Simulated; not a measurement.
# CsInMo2O8, PBE: a self-consistent calculation at fixed positions

Program: an electronic-structure code (development build), plane waves with its own PAW datasets. The cell is a known structure type with other elements put in, then strained and with its atoms displaced. It was generated, and needn't be a real material.

## Input

Lengths are in Å, energies in eV and positions fractional. Keys for the starting density, mixing and convergence are left out.

```yaml
crystal:
  lattice:
    - [5.767788, 0.110604, -0.013346]
    - [-2.788108, 4.86956, 0.090128]
    - [-0.019323, 0.139522, 8.612105]
  atoms:
    - { symbol: Cs, position: [0.00419, 0.006649, 0.001426] }
    - { symbol: In, position: [0.995986, 0.006663, 0.501615] }
    - { symbol: Mo, position: [0.352998, 0.682255, 0.704702] }
    - { symbol: Mo, position: [0.642206, 0.299513, 0.304154] }
    - { symbol: O, position: [0.335954, 0.676206, 0.903586] }
    - { symbol: O, position: [0.683168, 0.343798, 0.083029] }
    - { symbol: O, position: [0.153491, 0.304108, 0.636608] }
    - { symbol: O, position: [0.695871, 0.84588, 0.647236] }
    - { symbol: O, position: [0.160107, 0.830094, 0.647718] }
    - { symbol: O, position: [0.292665, 0.121396, 0.371445] }
    - { symbol: O, position: [0.852686, 0.695954, 0.346474] }
    - { symbol: O, position: [0.854719, 0.167977, 0.360637] }
kpoints:
  mp_grid: { grid: [4, 4, 2], shift: [0.0, 0.5, 0.5] }
magnetization:
  spin_polarized: false
scf:
  occupations: { method: fermi_dirac }
  lower_state_search: "off"
hamiltonian:
  pseudopotentials: { kind: paw }
  xc: pbe
basis:
  ecutwfc: 420
```

## Result

- Free energy: -25720.1659 eV per cell, -2143.3472 eV per atom (its zero depends on the PAW datasets)
- Energy extrapolated to zero smearing: -25720.1659 eV per cell
- Valence electrons: 98
- k-points at the start of the run: 16
- Spin: not polarised

Electrons near each atom are the smooth valence density's integral over a sphere (radii in Å: Cs 1.40, In 1.40, Mo 1.40, O 0.95). The spheres may overlap, only waves up to 11 Å⁻¹ are summed, and the values aren't ionic charges.

| Atom | Electrons |
|---|---|
| Cs 1 | 6.68 |
| In 2 | 12.74 |
| Mo 3 | 14.17 |
| Mo 4 | 13.41 |
| O 5 | 5.71 |
| O 6 | 5.51 |
| O 7 | 5.72 |
| O 8 | 5.80 |
| O 9 | 5.81 |
| O 10 | 5.79 |
| O 11 | 5.60 |
| O 12 | 5.84 |

Long-wave Fourier components of the smooth valence density, as its integral over the cell times exp(-iG·r), in electrons:

| h k l | d, Å | Re | Im |
|---|---|---|---|
| 0 0 1 | 8.608 | -24.0 | 0.96 |
| 1 0 0 | 5.060 | 7.39 | -0.34 |
| 0 1 0 | 4.920 | 11.4 | 0.02 |
| 1 -1 0 | 4.892 | 6.39 | 0.94 |
| 1 0 1 | 4.386 | 15.6 | -0.53 |
| 1 0 -1 | 4.339 | -36.2 | 1.99 |
| 0 1 1 | 4.334 | -40.1 | 0.27 |
| 0 0 2 | 4.304 | -3.68 | 0.94 |
| 1 -1 -1 | 4.293 | 16.6 | -1.06 |
| 1 -1 1 | 4.215 | -37.4 | 0.10 |
| 0 1 -1 | 4.212 | 15.3 | 2.40 |
| 1 0 2 | 3.299 | 9.65 | -0.70 |
| 0 1 2 | 3.294 | 21.0 | -2.14 |
| 1 -1 -2 | 3.266 | 6.81 | 1.08 |

This state isn't known to be the ground state.
